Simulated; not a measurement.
# In2Li2O4, r2SCAN: a self-consistent calculation at fixed positions

Program: an electronic-structure code (development build), plane waves with its own PAW datasets. The cell is strained, with displaced atoms. It was generated, and needn't be a real material.

## Input

Lengths are in Å, energies in eV and positions fractional. Keys for the starting density, mixing and convergence are left out.

```yaml
crystal:
  lattice:
    - [0.065294, 4.263137, -0.024543]
    - [4.442253, 0.065294, -0.0026]
    - [2.256549, 2.190418, -4.709028]
  atoms:
    - { symbol: In, position: [0.982449, 0.00539, 0.003288] }
    - { symbol: In, position: [0.782216, 0.27657, 0.485899] }
    - { symbol: Li, position: [0.501074, 0.515215, 0.018074] }
    - { symbol: Li, position: [0.230195, 0.749816, 0.510907] }
    - { symbol: O, position: [0.224569, 0.287778, 0.509197] }
    - { symbol: O, position: [0.007755, 0.50832, 0.99031] }
    - { symbol: O, position: [0.480525, 0.003276, 0.976997] }
    - { symbol: O, position: [0.706604, 0.742958, 0.469595] }
kpoints:
  mp_grid: { grid: [5, 5, 4], shift: [0.5, 0.5, 0.0] }
magnetization:
  spin_polarized: false
scf:
  occupations: { method: fermi_dirac }
  lower_state_search: "off"
hamiltonian:
  pseudopotentials: { kind: paw }
  xc: r2scan
basis:
  ecutwfc: 500
```

## Result

- Free energy: -13912.4732 eV per cell, -1739.0591 eV per atom (its zero depends on the PAW datasets)
- Energy extrapolated to zero smearing: -13912.4732 eV per cell
- Valence electrons: 56
- k-points at the start of the run: 51
- Spin: not polarised

Electrons near each atom are the smooth valence density's integral over a sphere (radii in Å: In 1.40, Li 1.40, O 0.95). The spheres may overlap, only waves up to 11 Å⁻¹ are summed, and the values aren't ionic charges.

| Atom | Electrons |
|---|---|
| In 1 | 11.59 |
| In 2 | 11.70 |
| Li 3 | 3.04 |
| Li 4 | 3.18 |
| O 5 | 5.74 |
| O 6 | 5.68 |
| O 7 | 5.71 |
| O 8 | 5.71 |

Long-wave Fourier components of the smooth valence density, as the integral over the cell of the density times exp(-iG·r), in electrons:

| h k l | d, Å | Re | Im |
|---|---|---|---|
| 0 0 1 | 4.695 | 0.08 | -0.78 |
| 0 1 1 | 4.016 | 10.3 | 7.44 |
| 0 1 0 | 4.013 | 3.99 | -6.63 |
| 1 0 1 | 3.897 | 7.72 | -6.55 |
| 1 0 0 | 3.864 | 8.29 | 6.66 |
| 1 1 1 | 3.122 | -0.24 | 2.76 |
| 1 -1 0 | 3.030 | -0.50 | 3.51 |
| 1 1 2 | 2.611 | 1.44 | -5.14 |
| 1 1 0 | 2.589 | 0.06 | -2.81 |
| 0 1 2 | 2.560 | 1.95 | -4.05 |
| 0 1 -1 | 2.557 | 6.63 | 4.21 |
| 1 -1 1 | 2.554 | 1.02 | -3.21 |
| 1 -1 -1 | 2.537 | 0.56 | -0.76 |
| 1 0 2 | 2.537 | 2.97 | 3.41 |

This state isn't known to be the ground state.
